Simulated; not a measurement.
# Re9Cs3, PBE: a self-consistent calculation at fixed positions

Program: an electronic-structure code (development build), plane waves with its own PAW datasets. The cell is a known structure type with other elements put in, then strained and with its atoms displaced. It was generated, and needn't be a real material.

## Input

Lengths are in Å, energies in eV and positions fractional. Keys for the starting density, mixing and convergence are left out.

```yaml
crystal:
  lattice:
    - [0.025895, 6.496435, 0.144548]
    - [6.585923, 0.025895, -0.199701]
    - [3.543995, 3.088833, -7.703072]
  atoms:
    - { symbol: Re, position: [0.623045, 0.314139, 0.765571] }
    - { symbol: Re, position: [0.669532, 0.37651, 0.229635] }
    - { symbol: Re, position: [0.629804, 0.891182, 0.783712] }
    - { symbol: Re, position: [0.107921, 0.392304, 0.209031] }
    - { symbol: Re, position: [0.515556, 0.515906, 0.002979] }
    - { symbol: Re, position: [0.758164, 0.538213, 0.447986] }
    - { symbol: Re, position: [0.434207, 0.21951, 0.56006] }
    - { symbol: Re, position: [0.795111, 0.986169, 0.416718] }
    - { symbol: Re, position: [0.998247, 0.189359, 0.561381] }
    - { symbol: Cs, position: [0.124453, 0.63858, 0.747925] }
    - { symbol: Cs, position: [0.364125, 0.863559, 0.254028] }
    - { symbol: Cs, position: [0.00597, 0.017292, 0.991987] }
kpoints:
  mp_grid: { grid: [3, 3, 3], shift: [0.5, 0.5, 0.0] }
magnetization:
  spin_polarized: false
scf:
  occupations: { method: fermi_dirac }
  lower_state_search: "off"
hamiltonian:
  pseudopotentials: { kind: paw }
  xc: pbe
basis:
  ecutwfc: 420
```

## Result

- Free energy: -114807.8718 eV per cell, -9567.3226 eV per atom (its zero depends on the PAW datasets)
- Energy extrapolated to zero smearing: -114807.6604 eV per cell
- Valence electrons: 162
- k-points at the start of the run: 14
- Spin: not polarised

Electrons near each atom are the smooth valence density's integral over a sphere (radii in Å: Re 1.40, Cs 1.40). The spheres may overlap, only waves up to 11 Å⁻¹ are summed, and the values aren't ionic charges.

| Atom | Electrons |
|---|---|
| Re 1 | 13.50 |
| Re 2 | 13.64 |
| Re 3 | 13.62 |
| Re 4 | 13.39 |
| Re 5 | 13.91 |
| Re 6 | 13.57 |
| Re 7 | 13.46 |
| Re 8 | 13.33 |
| Re 9 | 13.43 |
| Cs 10 | 6.71 |
| Cs 11 | 6.71 |
| Cs 12 | 6.72 |

Long-wave Fourier components of the smooth valence density, as its integral over the cell times exp(-iG·r), in electrons:

| h k l | d, Å | Re | Im |
|---|---|---|---|
| 0 0 1 | 7.659 | -19.7 | -0.74 |
| 0 1 1 | 6.183 | -16.5 | 32.3 |
| 1 0 0 | 6.076 | -14.6 | 32.7 |
| 0 1 0 | 5.912 | -12.7 | -30.0 |
| 1 0 1 | 5.882 | -14.5 | -27.4 |
| 1 1 1 | 4.643 | -0.45 | -2.48 |
| 1 -1 0 | 4.597 | 8.51 | -0.18 |
| 0 1 2 | 4.159 | -15.9 | 6.11 |
| 1 0 -1 | 4.104 | -8.07 | -0.33 |
| 1 -1 -1 | 4.079 | 1.69 | 4.49 |
| 1 1 2 | 3.990 | 4.98 | -7.13 |
| 1 1 0 | 3.951 | 11.8 | -1.18 |
| 1 0 2 | 3.928 | -14.9 | -3.67 |
| 0 1 -1 | 3.918 | -10.5 | -0.07 |

This state isn't known to be the ground state.
